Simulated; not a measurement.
# BeP, PBE: a self-consistent calculation at fixed positions

Program: an electronic-structure code (development build), plane waves with its own PAW datasets. The cell is a known structure type with other elements put in, at an estimated volume. It was generated, and needn't be a real material.

## Input

Lengths are in Å, energies in eV and positions fractional. Keys for the starting density, mixing and convergence are left out.

```yaml
crystal:
  lattice:
    - [0.0, 2.509059, 2.509059]
    - [2.509059, 0.0, 2.509059]
    - [2.509059, 2.509059, 0.0]
  atoms:
    - { symbol: Be, position: [0.0, 0.0, 0.0] }
    - { symbol: P, position: [0.25, 0.25, 0.25] }
kpoints:
  mp_grid: { grid: [6, 6, 6], shift: [0.0, 0.0, 0.0] }
magnetization:
  spin_polarized: false
scf:
  occupations: { method: methfessel_paxton, width: 0.0143 }
  lower_state_search: "off"
hamiltonian:
  pseudopotentials: { kind: paw }
  xc: pbe
basis:
  ecutwfc: 420
```

## Result

- Free energy: -848.2638 eV per cell, -424.1319 eV per atom (its zero depends on the PAW datasets)
- Energy extrapolated to zero smearing: -848.2637 eV per cell
- Valence electrons: 7
- k-points at the start of the run: 16
- Spin: not polarised

Electrons near each atom are the smooth valence density's integral over a sphere (radii in Å: Be 1.31, P 1.39). The spheres may overlap, only waves up to 11 Å⁻¹ are summed, and the values aren't ionic charges.

| Atom | Electrons |
|---|---|
| Be 1 | 2.22 |
| P 2 | 4.50 |

Long-wave Fourier components of the smooth valence density, as its integral over the cell times exp(-iG·r), in electrons:

| h k l | d, Å | Re | Im |
|---|---|---|---|
| 0 0 1 | 2.897 | 0.52 | -1.62 |
| 0 1 0 | 2.897 | 0.52 | -1.62 |
| 1 0 0 | 2.897 | 0.52 | -1.62 |
| 1 1 1 | 2.897 | 0.52 | 1.62 |
| 0 1 1 | 2.509 | -0.76 | 0.00 |
| 1 0 1 | 2.509 | -0.76 | 0.00 |
| 1 1 0 | 2.509 | -0.76 | 0.00 |
| 0 1 2 | 1.513 | -0.11 | -0.20 |
| 0 2 1 | 1.513 | -0.11 | -0.20 |
| 1 0 2 | 1.513 | -0.11 | -0.20 |
| 1 1 -1 | 1.513 | -0.11 | 0.20 |
| 1 2 0 | 1.513 | -0.11 | -0.20 |
| 1 2 2 | 1.513 | -0.11 | 0.20 |
| 1 -1 1 | 1.513 | -0.11 | 0.20 |

This state isn't known to be the ground state.
